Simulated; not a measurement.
# GaAs, r2SCANh: a self-consistent calculation at fixed positions

Program: an electronic-structure code (development build), plane waves with its own PAW datasets. The cell matches entry 9008845 of the Crystallography Open Database, at 1.045 times its volume per atom.

## Input

Lengths are in Å, energies in eV and positions fractional. Keys for the starting density, mixing and convergence are left out.

```yaml
crystal:
  lattice:
    - [0.0, 2.868641, 2.868641]
    - [2.868641, 0.0, 2.868641]
    - [2.868641, 2.868641, 0.0]
  atoms:
    - { symbol: Ga, position: [0.0, 0.0, 0.0] }
    - { symbol: As, position: [0.25, 0.25, 0.25] }
kpoints:
  mp_grid: { grid: [3, 3, 3], shift: [0, 0, 0] }
magnetization:
  spin_polarized: false
scf:
  occupations: { method: fermi_dirac }
hamiltonian:
  pseudopotentials: { kind: paw }
  xc: r2scanh
basis:
  ecutwfc: 500
```

## Result

The hybrid ran on the mesh above. Its free energy and density were then corrected to a 5×5×5 mesh, by adding the change that an r2SCAN run showed between the two meshes.

- Free energy: -8654.9225 eV per cell, -4327.4613 eV per atom (its zero depends on the PAW datasets)
- Valence electrons: 28
- k-points at the start of the run: 4
- Spin: not polarised

Electrons near each atom are the smooth valence density's integral over a sphere (radii in Å: Ga 1.40, As 1.40). The spheres may overlap, only waves up to 11 Å⁻¹ are summed, and the values aren't ionic charges.

| Atom | Electrons |
|---|---|
| Ga 1 | 12.07 |
| As 2 | 14.19 |

Long-wave Fourier components of the smooth valence density, as its integral over the cell times exp(-iG·r), in electrons:

| h k l | d, Å | Re | Im |
|---|---|---|---|
| 0 0 1 | 3.312 | 9.52 | -10.7 |
| 0 1 0 | 3.312 | 9.52 | -10.7 |
| 1 0 0 | 3.312 | 9.52 | -10.7 |
| 1 1 1 | 3.312 | 9.52 | 10.7 |
| 0 1 1 | 2.869 | -0.94 | 0.00 |
| 1 0 1 | 2.869 | -0.94 | 0.00 |
| 1 1 0 | 2.869 | -0.94 | 0.00 |
| 0 1 -1 | 2.028 | 14.2 | 0.00 |
| 1 0 -1 | 2.028 | 14.2 | 0.00 |
| 1 1 2 | 2.028 | 14.2 | 0.00 |
| 1 2 1 | 2.028 | 14.2 | 0.00 |
| 1 -1 0 | 2.028 | 14.2 | 0.00 |
| 2 1 1 | 2.028 | 14.2 | 0.00 |
| 0 1 2 | 1.730 | 6.12 | 6.02 |

This state isn't known to be the ground state.
